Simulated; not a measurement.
# CRh2B2Ce, r2SCAN +U: a self-consistent calculation at fixed positions

Program: an electronic-structure code (development build), plane waves with its own PAW datasets. The cell is strained, with displaced atoms. It was generated, and needn't be a real material.

## Input

Lengths are in Å, energies in eV and positions fractional. Keys for the starting density, mixing and convergence are left out.

```yaml
crystal:
  lattice:
    - [0.007466, 3.868269, -0.010517]
    - [3.858753, 0.007466, -0.006242]
    - [1.941374, 1.951792, -5.133427]
  atoms:
    - { symbol: C, position: [0.001953, 0.016797, 0.014362] }
    - { symbol: Rh, position: [0.756893, 0.281924, 0.491785], spin: 4.9 }
    - { symbol: Rh, position: [0.254967, 0.737507, 0.508314], spin: -4.9 }
    - { symbol: B, position: [0.113117, 0.139358, 0.732928] }
    - { symbol: B, position: [0.853694, 0.840132, 0.303975] }
    - { symbol: Ce, position: [0.516963, 0.495827, 0.001956], spin: 3.0 }
kpoints:
  mp_grid: { grid: [5, 5, 4], shift: [0.0, 0.0, 0.0] }
magnetization:
  spin_polarized: true
scf:
  occupations: { method: fermi_dirac, width: 0.0267 }
  lower_state_search: "off"
hamiltonian:
  pseudopotentials: { kind: paw }
  xc: r2scan
  hubbard:
    projectors: all-electron-ortho-atomic
    sites:
      - { species: Ce, l: f, u_eff: 3.02 }
      - { species: Rh, l: d, u_eff: 2.27 }
basis:
  ecutwfc: 500
```

## Result

- Free energy: -19985.0726 eV per cell, -3330.8454 eV per atom (its zero depends on the PAW datasets)
- Valence electrons: 56
- Spin: collinear
- Total spin moment of the cell: about 0.9 μB

Electrons near each atom are the smooth valence density's integral over a sphere (radii in Å: C 1.06, Rh 1.40, B 1.15, Ce 1.40). The spheres may overlap, only waves up to 11 Å⁻¹ are summed, and the values aren't ionic charges. The spin moments are the program's own, from other spheres that don't overlap.

| Atom | Electrons | Spin moment, μB |
|---|---|---|
| C 1 | 4.28 | -0.03 |
| Rh 2 | 16.72 | -0.03 |
| Rh 3 | 16.69 | -0.04 |
| B 4 | 3.37 | 0.00 |
| B 5 | 3.49 | 0.00 |
| Ce 6 | 9.31 | 0.92 |

Long-wave Fourier components of the smooth valence density, as its integral over the cell times exp(-iG·r), in electrons:

| h k l | d, Å | Re | Im |
|---|---|---|---|
| 0 0 1 | 5.125 | -18.2 | -0.27 |
| 1 0 1 | 3.626 | -0.03 | 0.36 |
| 0 1 1 | 3.615 | 1.29 | -0.90 |
| 1 0 0 | 3.613 | -0.54 | 0.84 |
| 0 1 0 | 3.607 | -4.52 | -0.12 |
| 1 1 1 | 2.737 | -11.3 | 1.29 |
| 1 -1 0 | 2.727 | -11.3 | -0.69 |
| 1 0 2 | 2.568 | -5.00 | 0.38 |
| 0 0 2 | 2.562 | 21.9 | 0.00 |
| 0 1 2 | 2.562 | -3.80 | -0.24 |
| 0 1 -1 | 2.554 | 0.41 | -0.71 |
| 1 0 -1 | 2.554 | -4.03 | 0.13 |
| 1 1 2 | 2.421 | 21.5 | -2.57 |
| 1 -1 1 | 2.409 | 21.0 | 0.04 |

This state isn't known to be the ground state. An open f shell has many self-consistent states, and a run often ends in a higher one.
